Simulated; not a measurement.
# ZrEr2RhO5, r2SCAN: a self-consistent calculation at fixed positions

Program: an electronic-structure code (development build), plane waves with its own PAW datasets. The cell is a known structure type with other elements put in, then strained and with its atoms displaced. It was generated, and needn't be a real material.

## Input

Lengths are in Å, energies in eV and positions fractional. Keys for the starting density, mixing and convergence are left out.

```yaml
crystal:
  lattice:
    - [0.019354, 5.526238, -0.057803]
    - [3.655554, 0.012672, -0.018385]
    - [1.865111, 2.826388, -5.473992]
  atoms:
    - { symbol: Zr, position: [0.005018, 0.003244, 0.000572] }
    - { symbol: Er, position: [0.710336, 0.197002, 0.604946] }
    - { symbol: Er, position: [0.301724, 0.803988, 0.391121] }
    - { symbol: Rh, position: [0.488842, 0.514304, 0.005336] }
    - { symbol: O, position: [0.115755, 0.337535, 0.301868] }
    - { symbol: O, position: [0.598954, 0.364046, 0.284222] }
    - { symbol: O, position: [0.900508, 0.649634, 0.69462] }
    - { symbol: O, position: [0.387591, 0.649135, 0.706038] }
    - { symbol: O, position: [0.504771, 0.991021, 0.995893] }
kpoints:
  mp_grid: { grid: [4, 5, 4], shift: [0.5, 0.5, 0.0] }
magnetization:
  spin_polarized: false
scf:
  occupations: { method: fermi_dirac }
  lower_state_search: standard
hamiltonian:
  pseudopotentials: { kind: paw }
  xc: r2scan
basis:
  ecutwfc: 500
```

## Result

- Free energy: -37651.3085 eV per cell, -4183.4787 eV per atom (its zero depends on the PAW datasets)
- Energy extrapolated to zero smearing: -37650.9486 eV per cell
- Valence electrons: 103
- k-points at the start of the run: 40
- Spin: not polarised

Electrons near each atom are the smooth valence density's integral over a sphere (radii in Å: Zr 1.40, Er 1.40, Rh 1.40, O 0.95). The spheres may overlap, only waves up to 11 Å⁻¹ are summed, and the values aren't ionic charges.

| Atom | Electrons |
|---|---|
| Zr 1 | 9.67 |
| Er 2 | 20.39 |
| Er 3 | 20.49 |
| Rh 4 | 17.47 |
| O 5 | 5.77 |
| O 6 | 5.70 |
| O 7 | 5.74 |
| O 8 | 5.69 |
| O 9 | 6.10 |

Long-wave Fourier components of the smooth valence density, as its integral over the cell times exp(-iG·r), in electrons:

| h k l | d, Å | Re | Im |
|---|---|---|---|
| 0 0 1 | 5.435 | -6.83 | -0.85 |
| 1 0 1 | 4.968 | -25.2 | 0.56 |
| 1 0 0 | 4.884 | -21.1 | -1.50 |
| 0 1 1 | 3.475 | -1.45 | 1.51 |
| 0 1 0 | 3.454 | -1.27 | 1.21 |
| 1 0 2 | 3.059 | 18.0 | -0.27 |
| 1 1 1 | 3.058 | -17.2 | -0.30 |
| 1 -1 0 | 3.039 | -16.5 | 2.98 |
| 1 0 -1 | 3.001 | 13.9 | -2.46 |
| 2 0 1 | 2.763 | 30.0 | -1.41 |
| 0 0 2 | 2.717 | 11.2 | -0.92 |
| 1 1 2 | 2.688 | 30.6 | -2.19 |
| 1 -1 1 | 2.656 | 30.0 | -0.59 |
| 1 -1 -1 | 2.649 | 31.9 | 2.49 |

This state isn't known to be the ground state.
